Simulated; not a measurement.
# La2Cu8, a composed functional: a self-consistent calculation at fixed positions

Program: an electronic-structure code (development build), plane waves with its own PAW datasets. The cell is a known structure type with other elements put in, at an estimated volume. It was generated, and needn't be a real material.

## Input

Lengths are in Å, energies in eV and positions fractional. Keys for the starting density, mixing and convergence are left out.

```yaml
crystal:
  lattice:
    - [3.09578583, 5.0352908, 0.0]
    - [3.09578583, -5.0352908, 0.0]
    - [0.0, 0.0, -5.97867557]
  atoms:
    - { symbol: La, position: [0.73467, 0.26533, 0.75] }
    - { symbol: La, position: [0.26533, 0.73467, 0.25] }
    - { symbol: Cu, position: [0.14879, 0.85121, 0.75] }
    - { symbol: Cu, position: [0.85121, 0.14879, 0.25] }
    - { symbol: Cu, position: [0.39093, 0.60907, 0.75] }
    - { symbol: Cu, position: [0.60907, 0.39093, 0.25] }
    - { symbol: Cu, position: [0.2186, 0.2186, 0.0] }
    - { symbol: Cu, position: [0.7814, 0.7814, 0.5] }
    - { symbol: Cu, position: [0.7814, 0.7814, 0.0] }
    - { symbol: Cu, position: [0.2186, 0.2186, 0.5] }
kpoints:
  mp_grid: { grid: [4, 4, 3], shift: [0.0, 0.0, 0.0] }
magnetization:
  spin_polarized: false
scf:
  occupations: { method: fermi_dirac }
  lower_state_search: "off"
hamiltonian:
  pseudopotentials: { kind: paw }
  xc: { exchange: rpw86, correlation: pbe }
basis:
  ecutwfc: 420
```

## Result

- Free energy: -65843.8031 eV per cell, -6584.3803 eV per atom (its zero depends on the PAW datasets)
- Energy extrapolated to zero smearing: -65843.7151 eV per cell
- Valence electrons: 174
- k-points at the start of the run: 14
- Spin: not polarised

Electrons near each atom are the smooth valence density's integral over a sphere (radii in Å: La 1.40, Cu 1.40). The spheres may overlap, only waves up to 11 Å⁻¹ are summed, and the values aren't ionic charges.

| Atom | Electrons |
|---|---|
| La 1 | 8.11 |
| La 2 | 8.11 |
| Cu 3 | 18.70 |
| Cu 4 | 18.70 |
| Cu 5 | 18.59 |
| Cu 6 | 18.59 |
| Cu 7 | 18.54 |
| Cu 8 | 18.54 |
| Cu 9 | 18.54 |
| Cu 10 | 18.54 |

Long-wave Fourier components of the smooth valence density, as its integral over the cell times exp(-iG·r), in electrons:

| h k l | d, Å | Re | Im |
|---|---|---|---|
| 0 1 0 | 5.274 | 5.84 | 0.00 |
| 1 0 0 | 5.274 | 5.84 | 0.00 |
| 1 -1 0 | 5.035 | 50.9 | 0.00 |
| 0 1 1 | 3.955 | -34.9 | 0.00 |
| 0 1 -1 | 3.955 | 34.9 | 0.00 |
| 1 0 1 | 3.955 | 34.9 | 0.00 |
| 1 0 -1 | 3.955 | -34.9 | 0.00 |
| 1 -1 1 | 3.851 | 1.36 | 0.00 |
| 1 -1 -1 | 3.851 | -1.36 | 0.00 |
| 1 1 0 | 3.096 | 12.9 | 0.00 |
| 0 0 2 | 2.989 | -7.85 | 0.00 |
| 1 -2 0 | 2.951 | -0.25 | 0.00 |
| 2 -1 0 | 2.951 | -0.25 | 0.00 |
| 1 -2 1 | 2.646 | 39.1 | 0.00 |

This state isn't known to be the ground state.
